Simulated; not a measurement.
# RhLiO2, PBE with spin-orbit coupling: a self-consistent calculation at fixed positions

Program: an electronic-structure code (development build), plane waves with its own PAW datasets. The cell matches entry 1008161 of the Crystallography Open Database, at 0.978 times its volume per atom.

## Input

Lengths are in Å, energies in eV and positions fractional. Keys for the starting density, mixing and convergence are left out.

```yaml
crystal:
  lattice:
    - [2.997457, 0.0, 0.0]
    - [-1.498729, 0.865292, 4.731089]
    - [1.498729, -2.595877, 0.0]
  atoms:
    - { symbol: Rh, position: [0.0, 0.0, 0.0], spin: 1, spin_axis: [0.5, -0.86603, 0.0] }
    - { symbol: Li, position: [0.5, 0.5, 0.5] }
    - { symbol: O, position: [0.25, 0.75, 0.25] }
    - { symbol: O, position: [0.75, 0.25, 0.75] }
kpoints:
  mp_grid: { grid: [7, 4, 7], shift: [0.0, 0.5, 0.0] }
magnetization:
  noncollinear: true
  spin_orbit: true
scf:
  occupations: { method: fermi_dirac }
hamiltonian:
  pseudopotentials: { kind: paw_fr }
  xc: pbe
basis:
  ecutwfc: 420
```

## Result

- Free energy: -7744.0792 eV per cell, -1936.0198 eV per atom (its zero depends on the PAW datasets)
- Energy extrapolated to zero smearing: -7744.0788 eV per cell
- Valence electrons: 32
- k-points at the start of the run: 98
- Spin: spinor wavefunctions, with every site's spin moment under 0.01 μB

Electrons near each atom are the smooth valence density's integral over a sphere (radii in Å: Rh 1.40, Li 1.40, O 0.95). The spheres may overlap, only waves up to 11 Å⁻¹ are summed, and the values aren't ionic charges.

| Atom | Electrons |
|---|---|
| Rh 1 | 16.53 |
| Li 2 | 3.41 |
| O 3 | 5.66 |
| O 4 | 5.66 |

Long-wave Fourier components of the smooth valence density, as its integral over the cell times exp(-iG·r), in electrons:

| h k l | d, Å | Re | Im |
|---|---|---|---|
| 0 1 0 | 4.731 | 11.4 | 0.00 |
| 0 0 1 | 2.554 | 7.47 | 0.00 |
| 1 -1 1 | 2.554 | 7.47 | 0.00 |
| 1 0 0 | 2.554 | 7.47 | 0.00 |
| 0 1 -1 | 2.438 | 2.83 | 0.00 |
| 1 0 1 | 2.438 | 2.83 | 0.00 |
| 1 -1 0 | 2.438 | 2.83 | 0.00 |
| 0 2 0 | 2.365 | 2.80 | 0.00 |
| 0 1 1 | 2.095 | 15.0 | 0.00 |
| 1 -2 1 | 2.095 | 15.0 | 0.00 |
| 1 1 0 | 2.095 | 15.0 | 0.00 |
| 0 2 -1 | 1.916 | 4.89 | 0.00 |
| 1 1 1 | 1.916 | 4.89 | 0.00 |
| 1 -2 0 | 1.916 | 4.89 | 0.00 |

This state isn't known to be the ground state.
